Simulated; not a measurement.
# Br6Au2Rb2Pt, BLYP: a self-consistent calculation at fixed positions

Program: an electronic-structure code (development build), plane waves with its own PAW datasets. The cell is a crystal's, with a point defect. It was generated, and needn't be a real material.

## Input

Lengths are in Å, energies in eV and positions fractional. Keys for the starting density, mixing and convergence are left out.

```yaml
crystal:
  lattice:
    - [0.137744, 7.577129, 0.0116]
    - [3.238392, -3.719523, 5.654249]
    - [5.613038, 3.881552, -5.628572]
  atoms:
    - { symbol: Br, position: [0.281478, 0.208603, 0.618554] }
    - { symbol: Br, position: [0.695868, 0.791223, 0.382579] }
    - { symbol: Au, position: [0.991031, 0.993461, 0.02169] }
    - { symbol: Rb, position: [0.773425, 0.289741, 0.760089] }
    - { symbol: Rb, position: [0.228913, 0.737198, 0.256597] }
    - { symbol: Au, position: [0.509175, 0.490857, 0.503373] }
    - { symbol: Br, position: [0.279039, 0.23825, 0.158641] }
    - { symbol: Br, position: [0.198426, 0.755505, 0.848252] }
    - { symbol: Br, position: [0.688068, 0.74469, 0.839348] }
    - { symbol: Br, position: [0.796738, 0.260532, 0.162572] }
    - { symbol: Pt, position: [0.905831, 0.146508, 0.320461] }
kpoints:
  mp_grid: { grid: [3, 3, 3], shift: [0.5, 0.0, 0.5] }
magnetization:
  spin_polarized: false
scf:
  occupations: { method: fermi_dirac, width: 0.1037 }
  lower_state_search: "off"
hamiltonian:
  pseudopotentials: { kind: paw }
  xc: blyp
total_charge: -2
basis:
  ecutwfc: 420
```

## Result

- Free energy: -62222.6090 eV per cell, -5656.6008 eV per atom (its zero depends on the PAW datasets)
- Energy extrapolated to zero smearing: -62222.6010 eV per cell
- Valence electrons: 118
- k-points at the start of the run: 14
- Spin: not polarised

Electrons near each atom are the smooth valence density's integral over a sphere (radii in Å: Br 1.40, Au 1.40, Rb 1.40, Pt 1.40). The spheres may overlap, only waves up to 11 Å⁻¹ are summed, and the values aren't ionic charges.

| Atom | Electrons |
|---|---|
| Br 1 | 6.31 |
| Br 2 | 6.30 |
| Au 3 | 18.22 |
| Rb 4 | 7.46 |
| Rb 5 | 7.44 |
| Au 6 | 18.02 |
| Br 7 | 6.34 |
| Br 8 | 6.19 |
| Br 9 | 6.12 |
| Br 10 | 6.25 |
| Pt 11 | 17.38 |

Long-wave Fourier components of the smooth valence density, as its integral over the cell times exp(-iG·r), in electrons:

| h k l | d, Å | Re | Im |
|---|---|---|---|
| 0 0 1 | 7.627 | -2.71 | -17.0 |
| 0 1 0 | 6.325 | 10.3 | -12.7 |
| 1 0 0 | 6.300 | 12.4 | 10.4 |
| 1 -1 1 | 6.283 | 10.5 | -7.58 |
| 1 0 1 | 5.813 | 31.2 | -18.0 |
| 0 1 -1 | 5.650 | 35.6 | 18.8 |
| 1 -1 0 | 5.607 | 29.5 | 13.3 |
| 0 1 1 | 4.342 | 16.0 | -4.91 |
| 1 -1 2 | 4.334 | 25.1 | -15.2 |
| 1 0 -1 | 4.257 | 24.9 | 9.89 |
| 1 0 2 | 3.825 | -22.4 | 0.87 |
| 1 1 0 | 3.819 | 42.1 | -5.96 |
| 0 0 2 | 3.813 | 2.53 | 7.18 |
| 2 -1 1 | 3.787 | 42.6 | -2.76 |

This state isn't known to be the ground state.
